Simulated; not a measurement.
# CsCl4, a composed functional: a self-consistent calculation at fixed positions

Program: an electronic-structure code (development build), plane waves with its own PAW datasets. The cell is a known structure type with other elements put in, then strained and with its atoms displaced. It was generated, and needn't be a real material.

## Input

Lengths are in Å, energies in eV and positions fractional. Keys for the starting density, mixing and convergence are left out.

```yaml
crystal:
  lattice:
    - [3.876394, 2.11118, 3.215791]
    - [-3.64479, 2.049692, 2.986852]
    - [0.062552, -4.387151, 3.253837]
  atoms:
    - { symbol: Cs, position: [0.989645, 0.998844, 0.007875] }
    - { symbol: Cl, position: [0.465006, 0.451343, 0.465172] }
    - { symbol: Cl, position: [0.508941, 0.151678, 0.529664] }
    - { symbol: Cl, position: [0.527283, 0.528651, 0.147813] }
    - { symbol: Cl, position: [0.143558, 0.513031, 0.514309] }
kpoints:
  mp_grid: { grid: [4, 4, 4], shift: [0.5, 0.0, 0.0] }
magnetization:
  spin_polarized: false
scf:
  occupations: { method: fermi_dirac, width: 0.0633 }
  lower_state_search: "off"
hamiltonian:
  pseudopotentials: { kind: paw }
  xc: { exchange: r2scan, correlation: pbe }
basis:
  ecutwfc: 500
```

## Result

- Free energy: -10009.4964 eV per cell, -2001.8993 eV per atom (its zero depends on the PAW datasets)
- Energy extrapolated to zero smearing: -10009.4731 eV per cell
- Valence electrons: 37
- k-points at the start of the run: 32
- Spin: not polarised

Electrons near each atom are the smooth valence density's integral over a sphere (radii in Å: Cs 1.40, Cl 1.28). The spheres may overlap, only waves up to 11 Å⁻¹ are summed, and the values aren't ionic charges.

| Atom | Electrons |
|---|---|
| Cs 1 | 6.68 |
| Cl 2 | 8.38 |
| Cl 3 | 7.18 |
| Cl 4 | 6.81 |
| Cl 5 | 6.80 |

Long-wave Fourier components of the smooth valence density, as its integral over the cell times exp(-iG·r), in electrons:

| h k l | d, Å | Re | Im |
|---|---|---|---|
| 0 0 1 | 5.455 | -7.03 | -4.43 |
| 1 0 0 | 5.455 | -6.96 | -3.90 |
| 0 1 0 | 5.138 | -7.22 | -4.50 |
| 1 0 1 | 3.954 | 8.32 | 8.95 |
| 0 1 1 | 3.774 | 8.63 | 9.31 |
| 1 0 -1 | 3.767 | 6.48 | 1.25 |
| 1 -1 0 | 3.755 | 7.27 | -0.35 |
| 1 1 0 | 3.725 | 7.28 | 8.29 |
| 0 1 -1 | 3.707 | 6.55 | 0.76 |
| 1 1 1 | 3.145 | 4.91 | -12.6 |
| 1 -1 1 | 3.123 | 7.03 | -3.70 |
| 1 -1 -1 | 3.064 | 6.34 | 5.07 |
| 1 1 -1 | 3.012 | 7.30 | -4.04 |
| 0 0 2 | 2.728 | 9.83 | -3.61 |

This state isn't known to be the ground state.
